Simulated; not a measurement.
# Rh2Bi2, r2SCAN with spin-orbit coupling: a self-consistent calculation at fixed positions

Program: an electronic-structure code (development build), plane waves with its own PAW datasets. The cell is strained, with displaced atoms. It was generated, and needn't be a real material.

## Input

Lengths are in Å, energies in eV and positions fractional. Keys for the starting density, mixing and convergence are left out.

```yaml
crystal:
  lattice:
    - [4.166556, -0.038865, 0.005432]
    - [-2.116936, 3.697275, 0.048081]
    - [0.007514, 0.081134, 5.728953]
  atoms:
    - { symbol: Rh, position: [0.989893, 0.993166, 0.99558] }
    - { symbol: Rh, position: [0.003848, 0.997429, 0.50272] }
    - { symbol: Bi, position: [0.333834, 0.648773, 0.250472] }
    - { symbol: Bi, position: [0.667837, 0.333957, 0.743657] }
kpoints:
  mp_grid: { grid: [5, 5, 3], shift: [0.5, 0.0, 0.5] }
magnetization:
  noncollinear: true
  spin_orbit: true
scf:
  occupations: { method: gaussian, width: 0.0655 }
hamiltonian:
  pseudopotentials: { kind: paw_fr }
  xc: r2scan
basis:
  ecutwfc: 500
```

## Result

- Free energy: -37571.9455 eV per cell, -9392.9864 eV per atom (its zero depends on the PAW datasets)
- Energy extrapolated to zero smearing: -37571.9405 eV per cell
- Valence electrons: 64
- k-points at the start of the run: 38
- Spin: spinor wavefunctions, with every site's spin moment under 0.01 μB

Electrons near each atom are the smooth valence density's integral over a sphere (radii in Å: Rh 1.40, Bi 1.40). The spheres may overlap, only waves up to 11 Å⁻¹ are summed, and the values aren't ionic charges.

| Atom | Electrons |
|---|---|
| Rh 1 | 16.26 |
| Rh 2 | 16.29 |
| Bi 3 | 12.93 |
| Bi 4 | 12.95 |

Long-wave Fourier components of the smooth valence density, as its integral over the cell times exp(-iG·r), in electrons:

| h k l | d, Å | Re | Im |
|---|---|---|---|
| 0 0 1 | 5.727 | -0.53 | 0.66 |
| 0 1 0 | 3.676 | 14.4 | 0.17 |
| 1 -1 0 | 3.654 | 16.2 | 0.27 |
| 1 0 0 | 3.596 | 15.1 | 0.53 |
| 0 1 1 | 3.134 | 13.9 | 1.82 |
| 1 -1 -1 | 3.096 | -14.3 | 1.30 |
| 1 0 1 | 3.068 | -13.9 | 1.28 |
| 1 -1 1 | 3.065 | 14.5 | 0.57 |
| 0 1 -1 | 3.055 | -13.2 | -0.67 |
| 1 0 -1 | 3.023 | 13.9 | 0.14 |
| 0 0 2 | 2.864 | 5.67 | -0.34 |
| 0 1 2 | 2.290 | 21.8 | 1.16 |
| 1 -1 -2 | 2.266 | 21.3 | -0.82 |
| 1 0 2 | 2.258 | 21.6 | 0.67 |

This state isn't known to be the ground state.
